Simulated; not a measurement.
# Mo2Sb2, r2SCAN +U: a self-consistent calculation at fixed positions

Program: an electronic-structure code (development build), plane waves with its own PAW datasets. The cell is a known structure type with other elements put in, at an estimated volume. It was generated, and needn't be a real material.

## Input

Lengths are in Å, energies in eV and positions fractional. Keys for the starting density, mixing and convergence are left out.

```yaml
crystal:
  lattice:
    - [5.83888888, 2.91944444, 2.91944444]
    - [2.91944444, 5.83888888, 2.91944444]
    - [2.91944444, 2.91944444, 5.83888888]
  atoms:
    - { symbol: Mo, position: [0.0, 0.0, 0.0], spin: 3.0 }
    - { symbol: Mo, position: [0.5, 0.5, 0.5], spin: 3.0 }
    - { symbol: Sb, position: [0.25, 0.25, 0.25] }
    - { symbol: Sb, position: [0.75, 0.75, 0.75] }
kpoints:
  mp_grid: { grid: [5, 5, 5], shift: [0.5, 0.5, 0.5] }
magnetization:
  spin_polarized: true
scf:
  occupations: { method: fermi_dirac, width: 0.0104 }
hamiltonian:
  pseudopotentials: { kind: paw }
  xc: r2scan
  hubbard:
    projectors: all-electron-ortho-atomic
    sites: [{ species: Mo, l: d, u_eff: 1.22 }]
basis:
  ecutwfc: 500
```

## Result

- Free energy: -22929.2878 eV per cell, -5732.3219 eV per atom (its zero depends on the PAW datasets)
- Energy extrapolated to zero smearing: -22929.2874 eV per cell
- Valence electrons: 58
- k-points at the start of the run: 19
- Spin: collinear
- Total spin moment of the cell: about 6.0 μB

Electrons near each atom are the smooth valence density's integral over a sphere (radii in Å: Mo 1.40, Sb 1.40). The spheres may overlap, only waves up to 11 Å⁻¹ are summed, and the values aren't ionic charges. The spin moments are the program's own, from other spheres that don't overlap.

| Atom | Electrons | Spin moment, μB |
|---|---|---|
| Mo 1 | 12.35 | 2.76 |
| Mo 2 | 12.35 | 2.76 |
| Sb 3 | 13.24 | -0.19 |
| Sb 4 | 13.24 | -0.19 |

Long-wave Fourier components of the smooth valence density, as its integral over the cell times exp(-iG·r), in electrons:

| h k l | d, Å | Re | Im |
|---|---|---|---|
| 1 0 1 | 3.371 | -2.30 | 0.00 |
| 0 1 1 | 3.371 | -2.30 | 0.00 |
| 1 1 0 | 3.371 | -2.30 | 0.00 |
| 2 2 2 | 3.371 | -2.30 | 0.00 |
| 1 1 2 | 2.919 | 32.3 | 0.00 |
| 1 2 1 | 2.919 | 32.3 | 0.00 |
| 2 1 1 | 2.919 | 32.3 | 0.00 |
| 0 1 -1 | 2.064 | 21.5 | 0.00 |
| 1 -1 0 | 2.064 | 21.5 | 0.00 |
| 1 0 -1 | 2.064 | 21.5 | 0.00 |
| 3 3 2 | 2.064 | 21.5 | 0.00 |
| 2 3 3 | 2.064 | 21.5 | 0.00 |
| 3 2 3 | 2.064 | 21.5 | 0.00 |
| 0 0 2 | 1.760 | -3.04 | 0.00 |

This state isn't known to be the ground state.
